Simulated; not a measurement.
# Lu2Ru4, r2SCAN: a self-consistent calculation at fixed positions

Program: an electronic-structure code (development build), plane waves with its own PAW datasets. The cell is a known structure type with other elements put in, at an estimated volume. It was generated, and needn't be a real material.

## Input

Lengths are in Å, energies in eV and positions fractional. Keys for the starting density, mixing and convergence are left out.

```yaml
crystal:
  lattice:
    - [0.0, 3.80926175, 3.80926175]
    - [3.80926175, 0.0, 3.80926175]
    - [3.80926175, 3.80926175, 0.0]
  atoms:
    - { symbol: Lu, position: [0.0, 0.0, 0.0] }
    - { symbol: Lu, position: [0.25, 0.25, 0.25] }
    - { symbol: Ru, position: [0.625, 0.625, 0.625] }
    - { symbol: Ru, position: [0.125, 0.625, 0.625] }
    - { symbol: Ru, position: [0.625, 0.625, 0.125] }
    - { symbol: Ru, position: [0.625, 0.125, 0.625] }
kpoints:
  mp_grid: { grid: [4, 4, 4], shift: [0.0, 0.0, 0.0] }
magnetization:
  spin_polarized: false
scf:
  occupations: { method: fermi_dirac }
  lower_state_search: "off"
hamiltonian:
  pseudopotentials: { kind: paw }
  xc: r2scan
basis:
  ecutwfc: 500
```

## Result

- Free energy: -53052.0451 eV per cell, -8842.0075 eV per atom (its zero depends on the PAW datasets)
- Energy extrapolated to zero smearing: -53051.9139 eV per cell
- Valence electrons: 114
- k-points at the start of the run: 8
- Spin: not polarised

Electrons near each atom are the smooth valence density's integral over a sphere (radii in Å: Lu 1.40, Ru 1.40). The spheres may overlap, only waves up to 11 Å⁻¹ are summed, and the values aren't ionic charges.

| Atom | Electrons |
|---|---|
| Lu 1 | 22.85 |
| Lu 2 | 22.85 |
| Ru 3 | 15.17 |
| Ru 4 | 15.17 |
| Ru 5 | 15.17 |
| Ru 6 | 15.17 |

Long-wave Fourier components of the smooth valence density, as the integral over the cell of the density times exp(-iG·r), in electrons:

| h k l | d, Å | Re | Im |
|---|---|---|---|
| 0 1 0 | 4.399 | 2.80 | -2.80 |
| 1 0 0 | 4.399 | 2.80 | -2.80 |
| 0 0 1 | 4.399 | 2.80 | -2.80 |
| 1 1 1 | 4.399 | 2.80 | 2.80 |
| 1 -1 0 | 2.694 | 31.9 | 0.00 |
| 0 1 -1 | 2.694 | 31.9 | 0.00 |
| 1 0 -1 | 2.694 | 31.9 | 0.00 |
| 1 2 1 | 2.694 | 31.9 | 0.00 |
| 2 1 1 | 2.694 | 31.9 | 0.00 |
| 1 1 2 | 2.694 | 31.9 | 0.00 |
| 1 2 0 | 2.297 | 24.3 | 24.3 |
| 1 -1 1 | 2.297 | 24.3 | -24.3 |
| 1 -1 -1 | 2.297 | 24.3 | 24.3 |
| 2 1 0 | 2.297 | 24.3 | 24.3 |

This state isn't known to be the ground state.
